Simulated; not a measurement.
# Al2HSe4, BLYP: a self-consistent calculation at fixed positions

Program: an electronic-structure code (development build), plane waves with its own PAW datasets. The cell is a known structure type with other elements put in, then strained and with its atoms displaced. It was generated, and needn't be a real material.

## Input

Lengths are in Å, energies in eV and positions fractional. Keys for the starting density, mixing and convergence are left out.

```yaml
crystal:
  lattice:
    - [-0.013792, 5.398626, 0.07584]
    - [5.519188, -0.013792, -0.012555]
    - [2.76451, 2.621068, -5.068496]
  atoms:
    - { symbol: Al, position: [0.762871, 0.267767, 0.486321] }
    - { symbol: H, position: [0.994002, 0.006601, 0.002864] }
    - { symbol: Se, position: [0.402626, 0.419001, 0.724827] }
    - { symbol: Se, position: [0.571208, 0.111269, 0.289704] }
    - { symbol: Se, position: [0.877255, 0.88985, 0.720739] }
    - { symbol: Se, position: [0.155085, 0.590206, 0.266736] }
    - { symbol: Al, position: [0.493366, 0.487224, 0.031351] }
kpoints:
  mp_grid: { grid: [4, 4, 4], shift: [0.5, 0.5, 0.0] }
magnetization:
  spin_polarized: false
scf:
  occupations: { method: fermi_dirac, width: 0.0222 }
  lower_state_search: "off"
hamiltonian:
  pseudopotentials: { kind: paw }
  xc: blyp
basis:
  ecutwfc: 420
```

## Result

- Free energy: -23018.6154 eV per cell, -3288.3736 eV per atom (its zero depends on the PAW datasets)
- Energy extrapolated to zero smearing: -23018.6064 eV per cell
- Valence electrons: 71
- k-points at the start of the run: 32
- Spin: not polarised

Electrons near each atom are the smooth valence density's integral over a sphere (radii in Å: Al 1.40, H 0.66, Se 1.40). The spheres may overlap, only waves up to 11 Å⁻¹ are summed, and the values aren't ionic charges.

| Atom | Electrons |
|---|---|
| Al 1 | 2.69 |
| H 2 | 0.42 |
| Se 3 | 15.07 |
| Se 4 | 15.20 |
| Se 5 | 15.11 |
| Se 6 | 15.30 |
| Al 7 | 2.83 |

Long-wave Fourier components of the smooth valence density, as its integral over the cell times exp(-iG·r), in electrons:

| h k l | d, Å | Re | Im |
|---|---|---|---|
| 0 0 1 | 5.099 | -8.75 | -0.36 |
| 0 1 1 | 4.863 | -5.29 | 2.39 |
| 0 1 0 | 4.845 | -3.33 | -1.07 |
| 1 0 0 | 4.826 | -6.56 | -2.28 |
| 1 0 1 | 4.716 | -5.53 | 0.87 |
| 1 -1 0 | 3.868 | 1.95 | 4.13 |
| 1 1 1 | 3.849 | 1.10 | 3.89 |
| 1 -1 -1 | 3.117 | 1.98 | -42.7 |
| 1 1 0 | 3.097 | 2.89 | 42.5 |
| 1 -1 1 | 3.048 | 1.32 | 42.0 |
| 1 1 2 | 3.047 | 0.22 | -43.7 |
| 1 0 -1 | 2.913 | 7.43 | -3.34 |
| 0 1 2 | 2.900 | 5.96 | 0.73 |
| 0 1 -1 | 2.888 | 1.69 | 0.94 |

This state isn't known to be the ground state.
